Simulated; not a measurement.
# Zn6Nd2Ge3, r2SCAN: a self-consistent calculation at fixed positions

Program: an electronic-structure code (development build), plane waves with its own PAW datasets. The cell is strained, with displaced atoms. It was generated, and needn't be a real material.

## Input

Lengths are in Å, energies in eV and positions fractional. Keys for the starting density, mixing and convergence are left out.

```yaml
crystal:
  lattice:
    - [8.023605, -0.065872, -0.067613]
    - [-4.06885, 6.73214, -0.160114]
    - [-0.036133, -0.119664, 4.180778]
  atoms:
    - { symbol: Zn, position: [0.207991, 0.005689, 0.99938] }
    - { symbol: Zn, position: [0.812025, 0.820324, 0.991136] }
    - { symbol: Zn, position: [0.99128, 0.181337, 0.01263] }
    - { symbol: Nd, position: [0.335108, 0.664559, 0.018223] }
    - { symbol: Nd, position: [0.665891, 0.327465, 0.996975] }
    - { symbol: Ge, position: [0.367779, 0.988686, 0.499445] }
    - { symbol: Ge, position: [0.624786, 0.624259, 0.493906] }
    - { symbol: Ge, position: [0.001544, 0.385953, 0.489934] }
    - { symbol: Zn, position: [0.712378, 0.003837, 0.504283] }
    - { symbol: Zn, position: [0.285614, 0.28973, 0.497113] }
    - { symbol: Zn, position: [0.998371, 0.705691, 0.506487] }
kpoints:
  mp_grid: { grid: [3, 3, 4], shift: [0.0, 0.5, 0.0] }
magnetization:
  spin_polarized: false
scf:
  occupations: { method: fermi_dirac }
  lower_state_search: standard
hamiltonian:
  pseudopotentials: { kind: paw }
  xc: r2scan
basis:
  ecutwfc: 500
```

## Result

- Free energy: -47551.8959 eV per cell, -4322.8996 eV per atom (its zero depends on the PAW datasets)
- Energy extrapolated to zero smearing: -47551.5071 eV per cell
- Valence electrons: 142
- k-points at the start of the run: 19
- Spin: not polarised

Electrons near each atom are the smooth valence density's integral over a sphere (radii in Å: Zn 1.40, Nd 1.40, Ge 1.40). The spheres may overlap, only waves up to 11 Å⁻¹ are summed, and the values aren't ionic charges.

| Atom | Electrons |
|---|---|
| Zn 1 | 11.33 |
| Zn 2 | 11.37 |
| Zn 3 | 11.35 |
| Nd 4 | 11.49 |
| Nd 5 | 11.47 |
| Ge 6 | 13.09 |
| Ge 7 | 13.07 |
| Ge 8 | 13.08 |
| Zn 9 | 11.17 |
| Zn 10 | 11.13 |
| Zn 11 | 11.22 |

Long-wave Fourier components of the smooth valence density, as its integral over the cell times exp(-iG·r), in electrons:

| h k l | d, Å | Re | Im |
|---|---|---|---|
| 1 -1 0 | 6.934 | 5.74 | 0.58 |
| 1 0 0 | 6.828 | 7.33 | -0.26 |
| 0 1 0 | 6.690 | 8.20 | 0.44 |
| 0 0 1 | 4.175 | -16.0 | -1.77 |
| 2 -1 0 | 4.011 | -13.6 | 15.8 |
| 1 -2 0 | 3.927 | -10.2 | -14.0 |
| 1 1 0 | 3.869 | -11.1 | -14.3 |
| 0 1 -1 | 3.638 | 10.8 | -2.90 |
| 1 0 -1 | 3.635 | 7.74 | 0.71 |
| 1 -1 1 | 3.600 | 10.3 | 0.85 |
| 1 -1 -1 | 3.554 | 5.97 | 0.05 |
| 1 0 1 | 3.493 | 4.88 | 0.42 |
| 2 -2 0 | 3.467 | -6.98 | 3.05 |
| 0 1 1 | 3.454 | 9.04 | -0.27 |

This state isn't known to be the ground state.
